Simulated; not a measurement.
# Na2H6SnBe6, PBE: a self-consistent calculation at fixed positions

Program: an electronic-structure code (development build), plane waves with its own PAW datasets. The cell is a known structure type with other elements put in, then strained and with its atoms displaced. It was generated, and needn't be a real material.

## Input

Lengths are in Å, energies in eV and positions fractional. Keys for the starting density, mixing and convergence are left out.

```yaml
crystal:
  lattice:
    - [2.941507, 1.725865, 4.732138]
    - [-2.99781, 1.737049, 4.763492]
    - [-0.018466, -3.442757, 4.740499]
  atoms:
    - { symbol: Na, position: [0.329881, 0.332648, 0.330709] }
    - { symbol: Na, position: [0.669921, 0.665507, 0.667126] }
    - { symbol: H, position: [0.415405, 0.170454, 0.859794] }
    - { symbol: H, position: [0.857734, 0.414342, 0.176601] }
    - { symbol: H, position: [0.174563, 0.860072, 0.411759] }
    - { symbol: H, position: [0.586993, 0.825175, 0.144007] }
    - { symbol: H, position: [0.144163, 0.589947, 0.822217] }
    - { symbol: H, position: [0.827154, 0.141571, 0.588156] }
    - { symbol: Sn, position: [0.003549, 0.99836, 0.999105] }
    - { symbol: Be, position: [0.369852, 0.079484, 0.788522] }
    - { symbol: Be, position: [0.787975, 0.368026, 0.084464] }
    - { symbol: Be, position: [0.083787, 0.78356, 0.372745] }
    - { symbol: Be, position: [0.633123, 0.91409, 0.214127] }
    - { symbol: Be, position: [0.20856, 0.63211, 0.91632] }
    - { symbol: Be, position: [0.912811, 0.217452, 0.626746] }
kpoints:
  mp_grid: { grid: [4, 4, 4], shift: [0.5, 0.5, 0.0] }
magnetization:
  spin_polarized: false
scf:
  occupations: { method: fermi_dirac }
  lower_state_search: "off"
hamiltonian:
  pseudopotentials: { kind: paw }
  xc: pbe
basis:
  ecutwfc: 420
```

## Result

- Free energy: -9619.9290 eV per cell, -641.3286 eV per atom (its zero depends on the PAW datasets)
- Energy extrapolated to zero smearing: -9619.8818 eV per cell
- Valence electrons: 50
- k-points at the start of the run: 32
- Spin: not polarised

Electrons near each atom are the smooth valence density's integral over a sphere (radii in Å: Na 1.40, H 0.66, Sn 1.40, Be 1.31). The spheres may overlap, only waves up to 11 Å⁻¹ are summed, and the values aren't ionic charges.

| Atom | Electrons |
|---|---|
| Na 1 | 8.66 |
| Na 2 | 8.67 |
| H 3 | 0.89 |
| H 4 | 0.89 |
| H 5 | 0.89 |
| H 6 | 0.90 |
| H 7 | 0.91 |
| H 8 | 0.91 |
| Sn 9 | 13.34 |
| Be 10 | 2.62 |
| Be 11 | 2.57 |
| Be 12 | 2.58 |
| Be 13 | 2.60 |
| Be 14 | 2.63 |
| Be 15 | 2.58 |

Long-wave Fourier components of the smooth valence density, as its integral over the cell times exp(-iG·r), in electrons:

| h k l | d, Å | Re | Im |
|---|---|---|---|
| 0 1 0 | 4.867 | 4.91 | 0.14 |
| 0 0 1 | 4.859 | 4.99 | -0.01 |
| 1 0 0 | 4.825 | 5.20 | -0.21 |
| 1 1 1 | 4.745 | 21.4 | 0.19 |
| 1 1 0 | 4.191 | 3.38 | -0.19 |
| 0 1 1 | 4.184 | 3.55 | 0.11 |
| 1 0 1 | 4.157 | 3.19 | -0.26 |
| 0 1 -1 | 2.988 | 17.8 | 0.02 |
| 1 0 -1 | 2.978 | 17.6 | -0.33 |
| 1 -1 0 | 2.970 | 17.6 | -0.35 |
| 1 2 1 | 2.944 | 0.68 | -0.13 |
| 1 1 2 | 2.928 | 0.87 | -0.14 |
| 2 1 1 | 2.916 | 0.90 | -0.28 |
| 1 1 -1 | 2.547 | 0.62 | -0.15 |

This state isn't known to be the ground state.
